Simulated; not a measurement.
# Hg2Se2, r2SCAN: a self-consistent calculation at fixed positions

Program: an electronic-structure code (development build), plane waves with its own PAW datasets. The cell is strained, with displaced atoms. It was generated, and needn't be a real material.

## Input

Lengths are in Å, energies in eV and positions fractional. Keys for the starting density, mixing and convergence are left out.

```yaml
crystal:
  lattice:
    - [-3.147993, 6.043169, 3.008075]
    - [2.875294, -0.08105, 2.897476]
    - [2.951355, 3.001821, -0.157111]
  atoms:
    - { symbol: Hg, position: [0.999663, 0.988798, 0.969303] }
    - { symbol: Hg, position: [0.507827, 0.54645, 0.977923] }
    - { symbol: Se, position: [0.131312, 0.354198, 0.237763] }
    - { symbol: Se, position: [0.637867, 0.848597, 0.286545] }
kpoints:
  mp_grid: { grid: [3, 5, 5], shift: [0.5, 0.5, 0.0] }
magnetization:
  spin_polarized: false
scf:
  occupations: { method: fermi_dirac }
  lower_state_search: "off"
hamiltonian:
  pseudopotentials: { kind: paw }
  xc: r2scan
basis:
  ecutwfc: 500
```

## Result

- Free energy: -38612.5725 eV per cell, -9653.1431 eV per atom (its zero depends on the PAW datasets)
- Energy extrapolated to zero smearing: -38612.5718 eV per cell
- Valence electrons: 72
- k-points at the start of the run: 38
- Spin: not polarised

Electrons near each atom are the smooth valence density's integral over a sphere (radii in Å: Hg 1.40, Se 1.40). The spheres may overlap, only waves up to 11 Å⁻¹ are summed, and the values aren't ionic charges.

| Atom | Electrons |
|---|---|
| Hg 1 | 18.68 |
| Hg 2 | 18.68 |
| Se 3 | 15.11 |
| Se 4 | 15.19 |

Long-wave Fourier components of the smooth valence density, as the integral over the cell of the density times exp(-iG·r), in electrons:

| h k l | d, Å | Re | Im |
|---|---|---|---|
| 1 0 0 | 7.071 | 0.48 | 1.33 |
| 1 0 1 | 3.682 | 2.35 | -1.86 |
| 0 1 0 | 3.586 | 0.21 | 5.32 |
| 0 0 1 | 3.567 | 26.1 | -19.1 |
| 2 0 0 | 3.535 | 25.2 | -25.1 |
| 0 1 1 | 3.499 | -2.41 | 3.32 |
| 1 -1 0 | 3.447 | 32.1 | 25.4 |
| 1 1 1 | 3.325 | 26.0 | 23.7 |
| 2 0 1 | 3.030 | 3.85 | 7.18 |
| 1 1 0 | 2.997 | 2.56 | -5.20 |
| 1 -1 -1 | 2.975 | 3.03 | 0.92 |
| 1 0 -1 | 2.846 | 1.98 | -1.97 |
| 2 -1 0 | 2.767 | -0.38 | -1.97 |
| 2 1 1 | 2.680 | -2.43 | 8.43 |

This state isn't known to be the ground state.
